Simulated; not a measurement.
# Sb4Th2, a composed functional: a self-consistent calculation at fixed positions

Program: an electronic-structure code (development build), plane waves with its own PAW datasets. The cell is strained, with displaced atoms. It was generated, and needn't be a real material.

## Input

Lengths are in Å, energies in eV and positions fractional. Keys for the starting density, mixing and convergence are left out.

```yaml
crystal:
  lattice:
    - [4.481397, 0.007696, -0.014209]
    - [0.007696, 4.468344, 0.119382]
    - [-0.02994, 0.251545, 9.268017]
  atoms:
    - { symbol: Sb, position: [0.050448, 0.06162, 0.984267] }
    - { symbol: Sb, position: [0.535166, 0.47084, 0.987357] }
    - { symbol: Th, position: [0.031199, 0.470776, 0.293179] }
    - { symbol: Th, position: [0.459016, 0.961859, 0.761851] }
    - { symbol: Sb, position: [0.984637, 0.482018, 0.632166] }
    - { symbol: Sb, position: [0.511513, 0.981302, 0.390886] }
kpoints:
  mp_grid: { grid: [3, 3, 1], shift: [0, 0, 0] }
magnetization:
  spin_polarized: false
scf:
  occupations: { method: fermi_dirac, width: 0.1416 }
hamiltonian:
  pseudopotentials: { kind: paw }
  xc:
    exchange: hjs_pbesol
    correlation: pbesol
    exx: { coeff: 0.29, omega: 0.269 }
basis:
  ecutwfc: 420
```

## Result

The hybrid ran on the mesh above. Its free energy and density were then corrected to a 4×4×2 mesh, by adding the change that a PBEsol run showed between the two meshes.

- Free energy: -51973.8103 eV per cell, -8662.3017 eV per atom (its zero depends on the PAW datasets)
- Valence electrons: 84
- k-points at the start of the run: 5
- Spin: not polarised

Electrons near each atom are the smooth valence density's integral over a sphere (radii in Å: Sb 1.40, Th 1.40). The spheres may overlap, only waves up to 11 Å⁻¹ are summed, and the values aren't ionic charges.

| Atom | Electrons |
|---|---|
| Sb 1 | 13.24 |
| Sb 2 | 13.21 |
| Th 3 | 8.35 |
| Th 4 | 8.53 |
| Sb 5 | 13.15 |
| Sb 6 | 13.17 |

Long-wave Fourier components of the smooth valence density, as its integral over the cell times exp(-iG·r), in electrons:

| h k l | d, Å | Re | Im |
|---|---|---|---|
| 0 0 1 | 9.258 | 5.51 | 4.36 |
| 0 0 2 | 4.629 | 11.2 | 8.68 |
| 1 0 0 | 4.481 | -0.34 | -2.21 |
| 0 1 0 | 4.463 | -0.62 | -6.00 |
| 0 1 1 | 4.108 | 0.14 | -9.06 |
| 1 0 -1 | 4.044 | -1.58 | -5.84 |
| 1 0 1 | 4.023 | -0.95 | 1.59 |
| 0 1 -1 | 3.938 | 0.51 | -2.25 |
| 0 1 2 | 3.303 | 0.60 | 12.3 |
| 1 0 -2 | 3.230 | -3.63 | 17.8 |
| 1 0 2 | 3.209 | -1.31 | -15.7 |
| 1 1 0 | 3.168 | -9.69 | -10.7 |
| 1 -1 0 | 3.157 | -8.42 | 0.30 |
| 0 1 -2 | 3.130 | 2.49 | -21.9 |

This state isn't known to be the ground state.
